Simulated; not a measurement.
# Lu2Mn2F8, LDA: a self-consistent calculation at fixed positions

Program: an electronic-structure code (development build), plane waves with its own PAW datasets. The cell is a known structure type with other elements put in, at an estimated volume. It was generated, and needn't be a real material.

## Input

Lengths are in Å, energies in eV and positions fractional. Keys for the starting density, mixing and convergence are left out.

```yaml
crystal:
  lattice:
    - [-3.66619205, 3.66619205, 3.26246337]
    - [3.66619205, -3.66619205, 3.26246337]
    - [3.66619205, 3.66619205, -3.26246337]
  atoms:
    - { symbol: Lu, position: [0.875, 0.125, 0.75] }
    - { symbol: Lu, position: [0.125, 0.875, 0.25] }
    - { symbol: Mn, position: [0.625, 0.375, 0.25] }
    - { symbol: Mn, position: [0.375, 0.625, 0.75] }
    - { symbol: F, position: [0.6442, 0.2068, 0.4374] }
    - { symbol: F, position: [0.2068, 0.2694, 0.5626] }
    - { symbol: F, position: [0.2694, 0.2068, 0.0626] }
    - { symbol: F, position: [0.2068, 0.6442, 0.9374] }
    - { symbol: F, position: [0.3558, 0.7932, 0.5626] }
    - { symbol: F, position: [0.7932, 0.3558, 0.0626] }
    - { symbol: F, position: [0.7306, 0.7932, 0.9374] }
    - { symbol: F, position: [0.7932, 0.7306, 0.4374] }
kpoints:
  mp_grid: { grid: [4, 4, 4], shift: [0.5, 0.5, 0.5] }
magnetization:
  spin_polarized: false
scf:
  occupations: { method: fermi_dirac }
  lower_state_search: "off"
hamiltonian:
  pseudopotentials: { kind: paw }
  xc: lda
basis:
  ecutwfc: 420
```

## Result

- Free energy: -43018.7895 eV per cell, -3584.8991 eV per atom (its zero depends on the PAW datasets)
- Energy extrapolated to zero smearing: -43018.4634 eV per cell
- Valence electrons: 136
- k-points at the start of the run: 11
- Spin: not polarised

Electrons near each atom are the smooth valence density's integral over a sphere (radii in Å: Lu 1.40, Mn 1.40, F 0.96). The spheres may overlap, only waves up to 11 Å⁻¹ are summed, and the values aren't ionic charges.

| Atom | Electrons |
|---|---|
| Lu 1 | 22.69 |
| Lu 2 | 22.69 |
| Mn 3 | 16.56 |
| Mn 4 | 16.56 |
| F 5 | 6.75 |
| F 6 | 6.75 |
| F 7 | 6.75 |
| F 8 | 6.75 |
| F 9 | 6.75 |
| F 10 | 6.75 |
| F 11 | 6.75 |
| F 12 | 6.75 |

Long-wave Fourier components of the smooth valence density, as its integral over the cell times exp(-iG·r), in electrons:

| h k l | d, Å | Re | Im |
|---|---|---|---|
| 0 1 0 | 4.874 | 8.95 | 0.00 |
| 0 1 -1 | 4.874 | -8.95 | 0.00 |
| 1 0 0 | 4.874 | 8.95 | 0.00 |
| 1 0 -1 | 4.874 | 8.95 | 0.00 |
| 1 -1 -1 | 3.666 | 67.7 | 0.00 |
| 1 -1 1 | 3.666 | -67.7 | 0.00 |
| 1 0 -2 | 2.930 | 2.61 | 0.00 |
| 1 -2 0 | 2.930 | 2.61 | 0.00 |
| 2 -1 -1 | 2.930 | -2.61 | 0.00 |
| 0 1 1 | 2.930 | -2.61 | 0.00 |
| 0 1 -2 | 2.930 | 2.61 | 0.00 |
| 1 0 1 | 2.930 | 2.61 | 0.00 |
| 1 -2 1 | 2.930 | 2.61 | 0.00 |
| 2 -1 0 | 2.930 | 2.61 | 0.00 |

This state isn't known to be the ground state.
